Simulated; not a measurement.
# Bi2P2O8, r2SCAN: a self-consistent calculation at fixed positions

Program: an electronic-structure code (development build), plane waves with its own PAW datasets. The cell matches entry 9008089 of the Crystallography Open Database, at 0.998 times its volume per atom.

## Input

Lengths are in Å, energies in eV and positions fractional. Keys for the starting density, mixing and convergence are left out.

```yaml
crystal:
  lattice:
    - [4.87693, 0.0, 0.0]
    - [0.0, 7.055558, 0.0]
    - [-0.516525, 0.0, 4.678615]
  atoms:
    - { symbol: Bi, position: [0.144, 0.0, 0.175] }
    - { symbol: Bi, position: [0.856, 0.5, 0.825] }
    - { symbol: P, position: [0.31, 0.5, 0.325] }
    - { symbol: P, position: [0.69, 0.0, 0.675] }
    - { symbol: O, position: [0.22, 0.332, 0.125] }
    - { symbol: O, position: [0.78, 0.832, 0.875] }
    - { symbol: O, position: [0.108, 0.668, 0.257] }
    - { symbol: O, position: [0.892, 0.168, 0.743] }
    - { symbol: O, position: [0.607, 0.561, 0.278] }
    - { symbol: O, position: [0.393, 0.061, 0.722] }
    - { symbol: O, position: [0.3, 0.439, 0.64] }
    - { symbol: O, position: [0.7, 0.939, 0.36] }
kpoints:
  mp_grid: { grid: [4, 3, 4], shift: [0.0, 0.0, 0.0] }
magnetization:
  spin_polarized: false
scf:
  occupations: { method: fermi_dirac, width: 0.016 }
  lower_state_search: "off"
hamiltonian:
  pseudopotentials: { kind: paw }
  xc: r2scan
basis:
  ecutwfc: 500
```

## Result

- Free energy: -30891.1269 eV per cell, -2574.2606 eV per atom (its zero depends on the PAW datasets)
- Energy extrapolated to zero smearing: -30891.1269 eV per cell
- Valence electrons: 88
- k-points at the start of the run: 20
- Spin: not polarised

Electrons near each atom are the smooth valence density's integral over a sphere (radii in Å: Bi 1.40, P 1.39, O 0.95). The spheres may overlap, only waves up to 11 Å⁻¹ are summed, and the values aren't ionic charges.

| Atom | Electrons |
|---|---|
| Bi 1 | 12.38 |
| Bi 2 | 12.38 |
| P 3 | 9.61 |
| P 4 | 9.61 |
| O 5 | 5.92 |
| O 6 | 5.92 |
| O 7 | 5.91 |
| O 8 | 5.91 |
| O 9 | 5.86 |
| O 10 | 5.86 |
| O 11 | 5.87 |
| O 12 | 5.87 |

Long-wave Fourier components of the smooth valence density, as its integral over the cell times exp(-iG·r), in electrons:

| h k l | d, Å | Re | Im |
|---|---|---|---|
| 1 0 0 | 4.848 | 9.94 | 0.00 |
| 0 0 1 | 4.679 | 5.52 | 0.00 |
| 1 1 0 | 3.995 | -9.43 | 0.42 |
| 1 -1 0 | 3.995 | 9.43 | 0.42 |
| 0 1 1 | 3.899 | 9.47 | -2.35 |
| 0 1 -1 | 3.899 | -9.47 | 2.35 |
| 1 0 -1 | 3.568 | 25.9 | 0.00 |
| 0 2 0 | 3.528 | 26.1 | -0.03 |
| 1 0 1 | 3.196 | -4.92 | 0.00 |
| 1 1 -1 | 3.184 | -5.08 | 2.05 |
| 1 -1 -1 | 3.184 | 5.08 | 2.05 |
| 1 1 1 | 2.911 | -1.58 | -17.4 |
| 1 -1 1 | 2.911 | 1.58 | -17.4 |
| 1 2 0 | 2.852 | -3.12 | -1.54 |

This state isn't known to be the ground state.
